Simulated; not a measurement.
# Ce2N2, PBE +U: a self-consistent calculation at fixed positions

Program: an electronic-structure code (development build), plane waves with its own PAW datasets. The cell is a known structure type with other elements put in, at an estimated volume. It was generated, and needn't be a real material.

## Input

Lengths are in Å, energies in eV and positions fractional. Keys for the starting density, mixing and convergence are left out.

```yaml
crystal:
  lattice:
    - [4.92371634, 2.46185817, 2.46185817]
    - [2.46185817, 4.92371634, 2.46185817]
    - [2.46185817, 2.46185817, 4.92371634]
  atoms:
    - { symbol: Ce, position: [0.0, 0.0, 0.0], spin: 1.0 }
    - { symbol: Ce, position: [0.5, 0.5, 0.5], spin: 1.0 }
    - { symbol: "N", position: [0.25, 0.25, 0.25] }
    - { symbol: "N", position: [0.75, 0.75, 0.75] }
kpoints:
  mp_grid: { grid: [6, 6, 6], shift: [0.0, 0.0, 0.0] }
magnetization:
  spin_polarized: true
scf:
  occupations: { method: fermi_dirac, width: 0.0567 }
hamiltonian:
  pseudopotentials: { kind: paw }
  xc: pbe
  hubbard:
    projectors: all-electron-ortho-atomic
    sites: [{ species: Ce, l: f, u_eff: 2.86 }]
basis:
  ecutwfc: 420
```

## Result

- Free energy: -13922.6069 eV per cell, -3480.6517 eV per atom (its zero depends on the PAW datasets)
- Energy extrapolated to zero smearing: -13922.5909 eV per cell
- Valence electrons: 34
- k-points at the start of the run: 32
- Spin: collinear
- Total spin moment of the cell: about 1.4 μB

Electrons near each atom are the smooth valence density's integral over a sphere (radii in Å: Ce 1.40, N 1.02). The spheres may overlap, only waves up to 11 Å⁻¹ are summed, and the values aren't ionic charges. The spin moments are the program's own, from other spheres that don't overlap.

| Atom | Electrons | Spin moment, μB |
|---|---|---|
| Ce 1 | 9.55 | 0.58 |
| Ce 2 | 9.55 | 0.58 |
| N 3 | 4.91 | -0.02 |
| N 4 | 4.91 | -0.02 |

Long-wave Fourier components of the smooth valence density, as its integral over the cell times exp(-iG·r), in electrons:

| h k l | d, Å | Re | Im |
|---|---|---|---|
| 0 1 1 | 2.843 | 1.60 | 0.00 |
| 1 0 1 | 2.843 | 1.60 | 0.00 |
| 1 1 0 | 2.843 | 1.60 | 0.00 |
| 2 2 2 | 2.843 | 1.60 | 0.00 |
| 1 2 1 | 2.462 | 11.8 | 0.00 |
| 2 1 1 | 2.462 | 11.8 | 0.00 |
| 1 1 2 | 2.462 | 11.8 | 0.00 |
| 1 -1 0 | 1.741 | 4.16 | 0.00 |
| 3 3 2 | 1.741 | 4.16 | 0.00 |
| 1 0 -1 | 1.741 | 4.16 | 0.00 |
| 2 3 3 | 1.741 | 4.16 | 0.00 |
| 3 2 3 | 1.741 | 4.16 | 0.00 |
| 0 1 -1 | 1.741 | 4.16 | 0.00 |
| 0 2 0 | 1.485 | -2.44 | 0.00 |

This state isn't known to be the ground state. An open f shell has many self-consistent states, and a run often ends in a higher one.
